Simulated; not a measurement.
# Cs2Y2Cd2Se6, PBEsol: a self-consistent calculation at fixed positions

Program: an electronic-structure code (development build), plane waves with its own PAW datasets. The cell is a known structure type with other elements put in, at an estimated volume, with no exact symmetry. It was generated, and needn't be a real material.

## Input

Lengths are in Å, energies in eV and positions fractional. Keys for the starting density, mixing and convergence are left out.

```yaml
crystal:
  lattice:
    - [4.13337888, -0.02690714, 0.01386697]
    - [2.1169001, -7.82422774, 0.00811268]
    - [-0.0361975, 0.00164956, -10.83096008]
  atoms:
    - { symbol: Cs, position: [0.769598, 0.525683, 0.767606] }
    - { symbol: Cs, position: [0.241, 0.47792, 0.258763] }
    - { symbol: "Y", position: [0.967342, 0.982232, 0.99529] }
    - { symbol: "Y", position: [0.015915, 0.989718, 0.473718] }
    - { symbol: Cd, position: [0.524673, 0.088983, 0.769451] }
    - { symbol: Cd, position: [0.53832, 0.882083, 0.241789] }
    - { symbol: Se, position: [0.422579, 0.236831, 0.952243] }
    - { symbol: Se, position: [0.562717, 0.765529, 0.454533] }
    - { symbol: Se, position: [0.657595, 0.727554, 0.059963] }
    - { symbol: Se, position: [0.355458, 0.238232, 0.552662] }
    - { symbol: Se, position: [0.027338, 0.860771, 0.752896] }
    - { symbol: Se, position: [0.954639, 0.118496, 0.23643] }
kpoints:
  mp_grid: { grid: [5, 3, 2], shift: [0.0, 0.0, 0.5] }
magnetization:
  spin_polarized: false
scf:
  occupations: { method: cold, width: 0.0473 }
  lower_state_search: "off"
hamiltonian:
  pseudopotentials: { kind: paw }
  xc: pbesol
basis:
  ecutwfc: 420
```

## Result

- Free energy: -67689.4768 eV per cell, -5640.7897 eV per atom (its zero depends on the PAW datasets)
- Energy extrapolated to zero smearing: -67689.4768 eV per cell
- Valence electrons: 176
- k-points at the start of the run: 15
- Spin: not polarised

Electrons near each atom are the smooth valence density's integral over a sphere (radii in Å: Cs 1.40, Y 1.40, Cd 1.40, Se 1.40). The spheres may overlap, only waves up to 11 Å⁻¹ are summed, and the values aren't ionic charges.

| Atom | Electrons |
|---|---|
| Cs 1 | 6.71 |
| Cs 2 | 6.69 |
| Y 3 | 8.91 |
| Y 4 | 8.93 |
| Cd 5 | 19.08 |
| Cd 6 | 19.04 |
| Se 7 | 15.24 |
| Se 8 | 15.22 |
| Se 9 | 15.21 |
| Se 10 | 15.03 |
| Se 11 | 15.17 |
| Se 12 | 15.12 |

Long-wave Fourier components of the smooth valence density, as its integral over the cell times exp(-iG·r), in electrons:

| h k l | d, Å | Re | Im |
|---|---|---|---|
| 0 0 1 | 10.831 | 5.18 | -1.88 |
| 0 1 0 | 7.810 | 56.3 | 5.70 |
| 0 1 -1 | 6.336 | -16.9 | -1.60 |
| 0 1 1 | 6.334 | 17.3 | -0.67 |
| 0 0 2 | 5.415 | -13.0 | 3.01 |
| 0 1 -2 | 4.451 | -19.8 | -7.39 |
| 0 1 2 | 4.450 | -15.5 | 0.48 |
| 1 1 0 | 4.008 | -26.5 | 5.52 |
| 1 0 0 | 3.983 | -29.4 | 7.79 |
| 0 2 0 | 3.905 | -20.7 | -1.50 |
| 1 1 -1 | 3.767 | 33.0 | 9.72 |
| 1 1 1 | 3.751 | -34.8 | 7.30 |
| 1 0 -1 | 3.746 | -8.10 | 12.6 |
| 1 0 1 | 3.730 | 8.30 | 11.9 |

This state isn't known to be the ground state.
